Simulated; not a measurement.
# Cr2Br6Rb2, LDA: a self-consistent calculation at fixed positions

Program: an electronic-structure code (development build), plane waves with its own PAW datasets. The cell is a known structure type with other elements put in, at an estimated volume. It was generated, and needn't be a real material.

## Input

Lengths are in Å, energies in eV and positions fractional. Keys for the starting density, mixing and convergence are left out.

```yaml
crystal:
  lattice:
    - [0.0, 5.4208225, 5.4208225]
    - [5.4208225, 0.0, 5.4208225]
    - [5.4208225, 5.4208225, 0.0]
  atoms:
    - { symbol: Cr, position: [0.0, 0.0, 0.0], spin: 4.0 }
    - { symbol: Cr, position: [0.5, 0.5, 0.5], spin: 4.0 }
    - { symbol: Br, position: [0.75, 0.25, 0.25] }
    - { symbol: Br, position: [0.25, 0.75, 0.75] }
    - { symbol: Br, position: [0.25, 0.75, 0.25] }
    - { symbol: Br, position: [0.75, 0.25, 0.75] }
    - { symbol: Br, position: [0.25, 0.25, 0.75] }
    - { symbol: Br, position: [0.75, 0.75, 0.25] }
    - { symbol: Rb, position: [0.25, 0.25, 0.25] }
    - { symbol: Rb, position: [0.75, 0.75, 0.75] }
kpoints:
  mp_grid: { grid: [3, 3, 3], shift: [0.0, 0.0, 0.0] }
magnetization:
  spin_polarized: true
scf:
  occupations: { method: fermi_dirac, width: 0.0113 }
hamiltonian:
  pseudopotentials: { kind: paw }
  xc: lda
basis:
  ecutwfc: 420
```

## Result

- Free energy: -29159.8711 eV per cell, -2915.9871 eV per atom (its zero depends on the PAW datasets)
- Energy extrapolated to zero smearing: -29159.8710 eV per cell
- Valence electrons: 88
- k-points at the start of the run: 4
- Spin: collinear
- Total spin moment of the cell: about 8.0 μB

Electrons near each atom are the smooth valence density's integral over a sphere (radii in Å: Cr 1.40, Br 1.40, Rb 1.40). The spheres may overlap, only waves up to 11 Å⁻¹ are summed, and the values aren't ionic charges. The spin moments are the program's own, from other spheres that don't overlap.

| Atom | Electrons | Spin moment, μB |
|---|---|---|
| Cr 1 | 12.83 | 3.62 |
| Cr 2 | 12.83 | 3.62 |
| Br 3 | 6.06 | -0.01 |
| Br 4 | 6.06 | -0.01 |
| Br 5 | 6.06 | -0.01 |
| Br 6 | 6.06 | -0.01 |
| Br 7 | 6.06 | -0.01 |
| Br 8 | 6.06 | -0.01 |
| Rb 9 | 7.41 | 0.00 |
| Rb 10 | 7.41 | 0.00 |

Long-wave Fourier components of the smooth valence density, as its integral over the cell times exp(-iG·r), in electrons:

| h k l | d, Å | Re | Im |
|---|---|---|---|
| 0 1 1 | 5.421 | 21.3 | 0.00 |
| 1 0 1 | 5.421 | 21.3 | 0.00 |
| 1 1 0 | 5.421 | 21.3 | 0.00 |
| 0 1 -1 | 3.833 | 23.7 | 0.00 |
| 1 0 -1 | 3.833 | 23.7 | 0.00 |
| 1 1 2 | 3.833 | 23.7 | 0.00 |
| 1 2 1 | 3.833 | 23.7 | 0.00 |
| 1 -1 0 | 3.833 | 23.7 | 0.00 |
| 2 1 1 | 3.833 | 23.7 | 0.00 |
| 0 0 2 | 3.130 | -8.09 | 0.00 |
| 0 2 0 | 3.130 | -8.09 | 0.00 |
| 2 0 0 | 3.130 | -8.09 | 0.00 |
| 2 2 2 | 3.130 | -8.09 | 0.00 |
| 0 2 2 | 2.710 | 38.5 | 0.00 |

This state isn't known to be the ground state.
